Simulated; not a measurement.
# Ba2Ti2O6, r2SCAN +U: a self-consistent calculation at fixed positions

Program: an electronic-structure code (development build), plane waves with its own PAW datasets. The cell matches entry 2100859 of the Crystallography Open Database, at 1.036 times its volume per atom.

## Input

Lengths are in Å, energies in eV and positions fractional. Keys for the starting density, mixing and convergence are left out.

```yaml
crystal:
  lattice:
    - [4.04740228, 4.04740228, 0.0]
    - [4.04740228, -4.04740228, 0.0]
    - [0.0, 0.0, 4.06581888]
  atoms:
    - { symbol: Ba, position: [0.0, 0.0, 0.0] }
    - { symbol: Ba, position: [0.5, 0.5, 0.0] }
    - { symbol: Ti, position: [0.0, 0.5, 0.49] }
    - { symbol: Ti, position: [0.5, 0.0, 0.49] }
    - { symbol: O, position: [0.0, 0.5, 0.019] }
    - { symbol: O, position: [0.5, 0.0, 0.019] }
    - { symbol: O, position: [0.25, 0.25, 0.517] }
    - { symbol: O, position: [0.75, 0.75, 0.517] }
    - { symbol: O, position: [0.25, 0.75, 0.517] }
    - { symbol: O, position: [0.75, 0.25, 0.517] }
kpoints:
  mp_grid: { grid: [3, 3, 5], shift: [0.5, 0.5, 0.5] }
magnetization:
  spin_polarized: true
scf:
  occupations: { method: fermi_dirac }
hamiltonian:
  pseudopotentials: { kind: paw }
  xc: r2scan
  hubbard:
    projectors: all-electron-ortho-atomic
    sites: [{ species: Ti, l: d, u: 2.48, j: 0.77 }]
basis:
  ecutwfc: 500
```

## Result

- Free energy: -20364.5865 eV per cell, -2036.4587 eV per atom (its zero depends on the PAW datasets)
- Energy extrapolated to zero smearing: -20364.5865 eV per cell
- Valence electrons: 80
- k-points at the start of the run: 9
- Spin: collinear, with every site's spin moment under 0.01 μB

Electrons near each atom are the smooth valence density's integral over a sphere (radii in Å: Ba 1.40, Ti 1.40, O 0.95). The spheres may overlap, only waves up to 11 Å⁻¹ are summed, and the values aren't ionic charges.

| Atom | Electrons |
|---|---|
| Ba 1 | 7.41 |
| Ba 2 | 7.41 |
| Ti 3 | 11.44 |
| Ti 4 | 11.44 |
| O 5 | 5.73 |
| O 6 | 5.73 |
| O 7 | 5.73 |
| O 8 | 5.73 |
| O 9 | 5.73 |
| O 10 | 5.73 |

Long-wave Fourier components of the smooth valence density, as its integral over the cell times exp(-iG·r), in electrons:

| h k l | d, Å | Re | Im |
|---|---|---|---|
| 0 0 1 | 4.066 | -16.9 | -0.13 |
| 1 1 0 | 4.047 | -17.0 | 0.00 |
| 1 -1 0 | 4.047 | -17.0 | 0.00 |
| 1 1 1 | 2.868 | 11.1 | 1.96 |
| 1 1 -1 | 2.868 | 11.1 | -1.96 |
| 1 -1 1 | 2.868 | 11.1 | 1.96 |
| 1 -1 -1 | 2.868 | 11.1 | -1.96 |
| 0 2 0 | 2.862 | 11.0 | 0.00 |
| 2 0 0 | 2.862 | 11.0 | 0.00 |
| 0 2 1 | 2.340 | 14.5 | -3.22 |
| 0 2 -1 | 2.340 | 14.5 | 3.22 |
| 2 0 1 | 2.340 | 14.5 | -3.22 |
| 2 0 -1 | 2.340 | 14.5 | 3.22 |
| 0 0 2 | 2.033 | 29.9 | -2.96 |

This state isn't known to be the ground state.
